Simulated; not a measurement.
# TlAs7, PBE: a self-consistent calculation at fixed positions

Program: an electronic-structure code (development build), plane waves with its own PAW datasets. The cell is a known structure type with other elements put in, then strained and with its atoms displaced. It was generated, and needn't be a real material.

## Input

Lengths are in Å, energies in eV and positions fractional. Keys for the starting density, mixing and convergence are left out.

```yaml
crystal:
  lattice:
    - [4.330521, -0.011214, 0.001427]
    - [-2.174972, 3.856322, -0.022592]
    - [-2.164572, 1.219656, 11.967537]
  atoms:
    - { symbol: Tl, position: [0.505945, 0.51114, 0.504767] }
    - { symbol: As, position: [0.091637, 0.914227, 0.258944] }
    - { symbol: As, position: [0.921704, 0.085477, 0.739205] }
    - { symbol: As, position: [0.308109, 0.688714, 0.908893] }
    - { symbol: As, position: [0.712869, 0.315013, 0.096753] }
    - { symbol: As, position: [0.214352, 0.757711, 0.694936] }
    - { symbol: As, position: [0.764239, 0.242796, 0.30913] }
    - { symbol: As, position: [0.983605, 0.978851, 0.99746] }
kpoints:
  mp_grid: { grid: [5, 5, 2], shift: [0.5, 0.0, 0.0] }
magnetization:
  spin_polarized: false
scf:
  occupations: { method: fermi_dirac }
  lower_state_search: "off"
hamiltonian:
  pseudopotentials: { kind: paw }
  xc: pbe
basis:
  ecutwfc: 420
```

## Result

- Free energy: -45434.3782 eV per cell, -5679.2973 eV per atom (its zero depends on the PAW datasets)
- Energy extrapolated to zero smearing: -45434.2919 eV per cell
- Valence electrons: 118
- k-points at the start of the run: 26
- Spin: not polarised

Electrons near each atom are the smooth valence density's integral over a sphere (radii in Å: Tl 1.40, As 1.40). The spheres may overlap, only waves up to 11 Å⁻¹ are summed, and the values aren't ionic charges.

| Atom | Electrons |
|---|---|
| Tl 1 | 11.15 |
| As 2 | 13.88 |
| As 3 | 13.90 |
| As 4 | 13.89 |
| As 5 | 13.87 |
| As 6 | 14.01 |
| As 7 | 13.99 |
| As 8 | 13.82 |

Long-wave Fourier components of the smooth valence density, as its integral over the cell times exp(-iG·r), in electrons:

| h k l | d, Å | Re | Im |
|---|---|---|---|
| 0 0 1 | 11.975 | 14.3 | 0.29 |
| 0 0 2 | 5.987 | -12.3 | -0.38 |
| 0 0 3 | 3.992 | 23.1 | 0.87 |
| 0 1 0 | 3.833 | 14.7 | 2.21 |
| 1 -1 -1 | 3.760 | 19.3 | -1.46 |
| 0 1 1 | 3.756 | -10.6 | 1.77 |
| 1 0 0 | 3.744 | 19.3 | 1.32 |
| 1 -1 0 | 3.706 | -8.96 | -1.10 |
| 1 0 -1 | 3.690 | -9.74 | -0.51 |
| 0 1 -1 | 3.554 | 31.1 | 1.26 |
| 1 -1 -2 | 3.479 | 31.5 | 2.41 |
| 1 0 1 | 3.467 | 31.6 | 1.70 |
| 0 1 2 | 3.378 | -24.9 | 3.16 |
| 1 -1 1 | 3.356 | -26.2 | 2.71 |

This state isn't known to be the ground state.
